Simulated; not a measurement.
# In2F6, Hartree-Fock: a self-consistent calculation at fixed positions

Program: an electronic-structure code (development build), plane waves with its own PAW datasets. The cell is a known structure type with other elements put in, then strained and with its atoms displaced. It was generated, and needn't be a real material.

## Input

Lengths are in Å, energies in eV and positions fractional. Keys for the starting density, mixing and convergence are left out.

```yaml
crystal:
  lattice:
    - [5.437396, -0.00393, 0.000436]
    - [-2.722101, 4.71859, -0.013752]
    - [-2.719455, 1.560672, 4.679979]
  atoms:
    - { symbol: In, position: [0.020082, 0.996466, 0.978407] }
    - { symbol: In, position: [0.510013, 0.50792, 0.471529] }
    - { symbol: F, position: [0.20132, 0.713564, 0.254236] }
    - { symbol: F, position: [0.358174, 0.242829, 0.238035] }
    - { symbol: F, position: [0.763874, 0.851921, 0.263489] }
    - { symbol: F, position: [0.864209, 0.391134, 0.726814] }
    - { symbol: F, position: [0.598281, 0.713664, 0.770004] }
    - { symbol: F, position: [0.282387, 0.178033, 0.749652] }
kpoints:
  mp_grid: { grid: [3, 3, 2], shift: [0, 0, 0] }
magnetization:
  spin_polarized: false
scf:
  occupations: { method: fermi_dirac }
hamiltonian:
  pseudopotentials: { kind: paw }
  xc: hf
basis:
  ecutwfc: 420
```

## Result

The hybrid ran on the mesh above. Its free energy and density were then corrected to a 4×4×4 mesh, by adding the change that a PBE run showed between the two meshes.

- Free energy: -15881.6281 eV per cell, -1985.2035 eV per atom (its zero depends on the PAW datasets)
- Valence electrons: 68
- k-points at the start of the run: 10
- Spin: not polarised

Electrons near each atom are the smooth valence density's integral over a sphere (radii in Å: In 1.40, F 0.96). The spheres may overlap, only waves up to 11 Å⁻¹ are summed, and the values aren't ionic charges.

| Atom | Electrons |
|---|---|
| In 1 | 11.64 |
| In 2 | 11.81 |
| F 3 | 6.94 |
| F 4 | 6.89 |
| F 5 | 6.89 |
| F 6 | 6.87 |
| F 7 | 6.83 |
| F 8 | 6.91 |

Long-wave Fourier components of the smooth valence density, as its integral over the cell times exp(-iG·r), in electrons:

| h k l | d, Å | Re | Im |
|---|---|---|---|
| 0 0 1 | 4.685 | -0.33 | -0.46 |
| 0 1 0 | 4.479 | -0.98 | 2.13 |
| 1 -1 -1 | 4.465 | 2.02 | -0.44 |
| 1 0 0 | 4.460 | -4.01 | -3.02 |
| 1 -1 0 | 3.920 | 24.8 | -3.49 |
| 1 0 -1 | 3.916 | 22.2 | -4.56 |
| 0 1 1 | 3.906 | 26.0 | -3.28 |
| 0 1 -1 | 2.825 | 6.99 | 3.07 |
| 1 -1 -2 | 2.813 | 9.00 | -6.09 |
| 1 0 1 | 2.812 | 6.89 | -0.56 |
| 1 -2 -1 | 2.724 | 1.01 | -5.41 |
| 1 1 0 | 2.720 | 2.74 | -3.65 |
| 2 -1 -1 | 2.719 | -4.57 | -2.11 |
| 1 -1 1 | 2.417 | 0.81 | -1.19 |

This state isn't known to be the ground state.
